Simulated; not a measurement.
# C, r2SCAN: a self-consistent calculation at fixed positions

Program: an electronic-structure code (development build), plane waves with its own PAW datasets. The system is an isolated atom, molecule or cluster in a periodic box.

## Input

Lengths are in Å, energies in eV and positions fractional. Keys for the starting density, mixing and convergence are left out.

```yaml
crystal:
  lattice:
    - [10.075158, 0.0, 0.0]
    - [0.0, 9.727554, 0.0]
    - [0.0, 0.0, 8.583068]
  atoms:
    - { symbol: C, position: [0.341346, 0.857637, 0.845288] }
kpoints:
  mp_grid: { grid: [1, 1, 1], shift: [0.0, 0.0, 0.0] }
magnetization:
  spin_polarized: false
scf:
  occupations: { method: fermi_dirac }
  lower_state_search: "off"
hamiltonian:
  pseudopotentials: { kind: paw }
  xc: r2scan
basis:
  ecutwfc: 500
```

## Result

- Free energy: -242.2295 eV per cell, -242.2295 eV per atom (its zero depends on the PAW datasets)
- Energy extrapolated to zero smearing: -242.0385 eV per cell
- Valence electrons: 4
- k-points at the start of the run: 1
- Spin: not polarised

Electrons near each atom are the smooth valence density's integral over a sphere (radii in Å: C 1.06). The spheres may overlap, only waves up to 11 Å⁻¹ are summed, and the values aren't ionic charges.

| Atom | Electrons |
|---|---|
| C 1 | 2.85 |

Long-wave Fourier components of the smooth valence density, as its integral over the cell times exp(-iG·r), in electrons:

| h k l | d, Å | Re | Im |
|---|---|---|---|
| 1 0 0 | 10.075 | -2.04 | -3.15 |
| 0 1 0 | 9.728 | 2.34 | 2.91 |
| 0 0 1 | 8.583 | 2.06 | 3.03 |
| 1 1 0 | 6.998 | 1.10 | -3.33 |
| 1 -1 0 | 6.998 | -3.49 | -0.36 |
| 1 0 1 | 6.534 | 1.33 | -3.17 |
| 1 0 -1 | 6.534 | -3.44 | -0.09 |
| 0 1 1 | 6.436 | -1.00 | 3.28 |
| 0 1 -1 | 6.436 | 3.42 | -0.27 |
| 1 1 1 | 5.424 | 3.10 | -0.89 |
| 1 1 -1 | 5.424 | -1.96 | -2.56 |
| 1 -1 1 | 5.424 | -1.54 | -2.83 |
| 1 -1 -1 | 5.424 | -2.08 | 2.46 |
| 2 0 0 | 5.038 | -1.28 | 2.84 |

This state isn't known to be the ground state.
